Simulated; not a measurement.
# S4CdBe2, a composed functional: a self-consistent calculation at fixed positions

Program: an electronic-structure code (development build), plane waves with its own PAW datasets. The cell is a known structure type with other elements put in, at an estimated volume, with no exact symmetry. It was generated, and needn't be a real material.

## Input

Lengths are in Å, energies in eV and positions fractional. Keys for the starting density, mixing and convergence are left out.

```yaml
crystal:
  lattice:
    - [0.05177772, 5.32254099, 0.04696516]
    - [5.54644655, 0.05177772, -0.04815171]
    - [2.84376756, 2.64360401, -5.01947058]
  atoms:
    - { symbol: S, position: [0.348036, 0.37742, 0.732688] }
    - { symbol: S, position: [0.627221, 0.136125, 0.274249] }
    - { symbol: S, position: [0.886846, 0.866998, 0.742932] }
    - { symbol: S, position: [0.068896, 0.62599, 0.285172] }
    - { symbol: Cd, position: [0.479791, 0.488807, 0.016068] }
    - { symbol: Be, position: [0.722506, 0.21111, 0.525045] }
    - { symbol: Be, position: [0.981228, 0.006391, 0.002128] }
kpoints:
  mp_grid: { grid: [4, 4, 4], shift: [0.0, 0.0, 0.0] }
magnetization:
  spin_polarized: false
scf:
  occupations: { method: fermi_dirac }
  lower_state_search: "off"
hamiltonian:
  pseudopotentials: { kind: paw }
  xc: { exchange: slater, correlation: lda }
basis:
  ecutwfc: 420
```

## Result

- Free energy: -11774.1382 eV per cell, -1682.0197 eV per atom (its zero depends on the PAW datasets)
- Energy extrapolated to zero smearing: -11774.0466 eV per cell
- Valence electrons: 48
- k-points at the start of the run: 36
- Spin: not polarised

Electrons near each atom are the smooth valence density's integral over a sphere (radii in Å: S 1.32, Cd 1.40, Be 1.31). The spheres may overlap, only waves up to 11 Å⁻¹ are summed, and the values aren't ionic charges.

| Atom | Electrons |
|---|---|
| S 1 | 5.16 |
| S 2 | 5.33 |
| S 3 | 5.21 |
| S 4 | 5.13 |
| Cd 5 | 19.00 |
| Be 6 | 1.92 |
| Be 7 | 1.68 |

Long-wave Fourier components of the smooth valence density, as its integral over the cell times exp(-iG·r), in electrons:

| h k l | d, Å | Re | Im |
|---|---|---|---|
| 0 0 1 | 5.018 | 14.5 | -1.41 |
| 0 1 1 | 4.891 | -15.8 | 1.57 |
| 0 1 0 | 4.817 | -15.7 | -2.29 |
| 1 0 0 | 4.736 | -14.0 | -0.33 |
| 1 0 1 | 4.667 | -13.8 | -1.27 |
| 1 1 1 | 3.877 | 15.3 | -0.14 |
| 1 -1 0 | 3.803 | 15.4 | -0.20 |
| 1 1 0 | 3.068 | 13.3 | 13.5 |
| 1 -1 -1 | 3.068 | 16.2 | -7.99 |
| 1 1 2 | 3.067 | 14.5 | -10.4 |
| 1 -1 1 | 2.995 | 13.7 | 9.52 |
| 0 1 2 | 2.887 | -12.8 | 1.34 |
| 1 0 -1 | 2.855 | -13.4 | -3.19 |
| 0 1 -1 | 2.842 | -12.0 | -1.83 |

This state isn't known to be the ground state.
